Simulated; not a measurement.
# Rh3BTb, PBEsol: a self-consistent calculation at fixed positions

Program: an electronic-structure code (development build), plane waves with its own PAW datasets. The cell matches entry 1511315 of the Crystallography Open Database, at 0.994 times its volume per atom.

## Input

Lengths are in Å, energies in eV and positions fractional. Keys for the starting density, mixing and convergence are left out.

```yaml
crystal:
  lattice:
    - [4.16627366, 0.0, 0.0]
    - [0.0, 4.16627366, 0.0]
    - [0.0, 0.0, 4.16627366]
  atoms:
    - { symbol: Rh, position: [0.0, 0.5, 0.5], spin: 1, spin_axis: [0.44721, 0.0, 0.89443] }
    - { symbol: Rh, position: [0.5, 0.0, 0.5], spin: 1, spin_axis: [0.44721, 0.0, -0.89443] }
    - { symbol: Rh, position: [0.5, 0.5, 0.0], spin: 1, spin_axis: [0.44721, 0.0, 0.89443] }
    - { symbol: B, position: [0.5, 0.5, 0.5] }
    - { symbol: Tb, position: [0.0, 0.0, 0.0], spin: 6, spin_axis: [0.44721, 0.0, -0.89443] }
kpoints:
  mp_grid: { grid: [4, 4, 4], shift: [0.0, 0.0, 0.0] }
magnetization:
  noncollinear: true
  spin_orbit: false
scf:
  occupations: { method: fermi_dirac }
hamiltonian:
  pseudopotentials: { kind: paw }
  xc: pbesol
basis:
  ecutwfc: 420
```

## Result

- Free energy: -29009.9891 eV per cell, -5801.9978 eV per atom (its zero depends on the PAW datasets)
- Energy extrapolated to zero smearing: -29009.8582 eV per cell
- Valence electrons: 73
- k-points at the start of the run: 18
- Spin: spinor wavefunctions
- Total spin moment of the cell: about (2.9, 0.0, -5.6) μB

Electrons near each atom are the smooth valence density's integral over a sphere (radii in Å: Rh 1.40, B 1.15, Tb 1.40). The spheres may overlap, only waves up to 11 Å⁻¹ are summed, and the values aren't ionic charges. The spin moments are the program's own, under a smooth weight round each atom that overlaps its neighbours', so an atom can show some of a neighbour's spin and they needn't add up to the total.

| Atom | Electrons | Spin moment (x, y, z), μB |
|---|---|---|
| Rh 1 | 16.51 | 0.03, 0.00, -0.06 |
| Rh 2 | 16.51 | 0.03, 0.00, -0.06 |
| Rh 3 | 16.51 | 0.03, 0.00, -0.06 |
| B 4 | 3.48 | 0.01, 0.00, -0.01 |
| Tb 5 | 16.87 | 2.65, 0.00, -5.17 |

Long-wave Fourier components of the smooth valence density, as its integral over the cell times exp(-iG·r), in electrons:

| h k l | d, Å | Re | Im |
|---|---|---|---|
| 0 0 1 | 4.166 | -1.00 | 0.00 |
| 0 1 0 | 4.166 | -1.00 | 0.00 |
| 1 0 0 | 4.166 | -1.00 | 0.00 |
| 0 1 1 | 2.946 | 2.06 | 0.00 |
| 0 1 -1 | 2.946 | 2.06 | 0.00 |
| 1 0 1 | 2.946 | 2.06 | 0.00 |
| 1 0 -1 | 2.946 | 2.06 | 0.00 |
| 1 1 0 | 2.946 | 2.06 | 0.00 |
| 1 -1 0 | 2.946 | 2.06 | 0.00 |
| 1 1 1 | 2.405 | 34.1 | 0.00 |
| 1 1 -1 | 2.405 | 34.1 | 0.00 |
| 1 -1 1 | 2.405 | 34.1 | 0.00 |
| 1 -1 -1 | 2.405 | 34.1 | 0.00 |
| 0 0 2 | 2.083 | 29.7 | 0.00 |

This state isn't known to be the ground state. An open f shell has many self-consistent states, and a run often ends in a higher one.
